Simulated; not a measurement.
# Rh4S8Mg2Ni, r2SCAN: a self-consistent calculation at fixed positions

Program: an electronic-structure code (development build), plane waves with its own PAW datasets. The cell is a crystal's, with a point defect. It was generated, and needn't be a real material.

## Input

Lengths are in Å, energies in eV and positions fractional. Keys for the starting density, mixing and convergence are left out.

```yaml
crystal:
  lattice:
    - [0.158854, 4.979025, 4.963749]
    - [5.162949, -0.014974, 5.137577]
    - [5.208924, 5.198829, -0.06095]
  atoms:
    - { symbol: Rh, position: [0.621772, 0.628901, 0.633293] }
    - { symbol: Rh, position: [0.125085, 0.626727, 0.618517] }
    - { symbol: Rh, position: [0.618015, 0.627733, 0.131417] }
    - { symbol: Rh, position: [0.626142, 0.12227, 0.630544] }
    - { symbol: S, position: [0.378199, 0.367917, 0.376385] }
    - { symbol: S, position: [0.375938, 0.875154, 0.870426] }
    - { symbol: S, position: [0.372415, 0.373416, 0.883111] }
    - { symbol: S, position: [0.881022, 0.375271, 0.875517] }
    - { symbol: S, position: [0.875662, 0.376876, 0.371974] }
    - { symbol: S, position: [0.873399, 0.872153, 0.878327] }
    - { symbol: S, position: [0.367121, 0.876618, 0.38037] }
    - { symbol: S, position: [0.881615, 0.873413, 0.369993] }
    - { symbol: Mg, position: [0.002745, 0.999694, 0.00242] }
    - { symbol: Mg, position: [0.245834, 0.252361, 0.253485] }
    - { symbol: Ni, position: [0.046036, 0.359738, 0.027043] }
kpoints:
  mp_grid: { grid: [3, 3, 3], shift: [0.0, 0.0, 0.0] }
magnetization:
  spin_polarized: false
scf:
  occupations: { method: methfessel_paxton, width: 0.2674 }
  lower_state_search: "off"
hamiltonian:
  pseudopotentials: { kind: paw }
  xc: r2scan
basis:
  ecutwfc: 500
```

## Result

- Free energy: -42610.5779 eV per cell, -2840.7052 eV per atom (its zero depends on the PAW datasets)
- Energy extrapolated to zero smearing: -42610.5937 eV per cell
- Valence electrons: 154
- k-points at the start of the run: 14
- Spin: not polarised

Electrons near each atom are the smooth valence density's integral over a sphere (radii in Å: Rh 1.40, S 1.32, Mg 1.40, Ni 1.38). The spheres may overlap, only waves up to 11 Å⁻¹ are summed, and the values aren't ionic charges.

| Atom | Electrons |
|---|---|
| Rh 1 | 16.02 |
| Rh 2 | 16.09 |
| Rh 3 | 16.07 |
| Rh 4 | 16.00 |
| S 5 | 5.37 |
| S 6 | 5.43 |
| S 7 | 5.65 |
| S 8 | 5.82 |
| S 9 | 5.52 |
| S 10 | 5.35 |
| S 11 | 5.35 |
| S 12 | 5.36 |
| Mg 13 | 9.87 |
| Mg 14 | 10.08 |
| Ni 15 | 18.74 |

Long-wave Fourier components of the smooth valence density, as its integral over the cell times exp(-iG·r), in electrons:

| h k l | d, Å | Re | Im |
|---|---|---|---|
| 0 0 1 | 6.006 | 4.15 | 9.11 |
| 0 1 0 | 5.935 | -22.0 | 0.12 |
| 1 1 1 | 5.911 | -26.7 | -19.8 |
| 1 0 0 | 5.670 | 3.75 | 6.16 |
| 0 1 1 | 5.102 | -12.4 | -10.3 |
| 1 0 1 | 5.089 | 13.0 | -7.53 |
| 1 1 0 | 5.076 | -13.4 | -9.24 |
| 0 1 -1 | 3.681 | 8.12 | -14.0 |
| 1 1 2 | 3.679 | 1.06 | -2.01 |
| 1 2 1 | 3.642 | 19.2 | 14.7 |
| 1 0 -1 | 3.557 | 29.7 | -0.26 |
| 1 -1 0 | 3.532 | 9.52 | 14.6 |
| 2 1 1 | 3.513 | 0.63 | -2.45 |
| 1 0 2 | 3.138 | 36.2 | 12.0 |

This state isn't known to be the ground state.
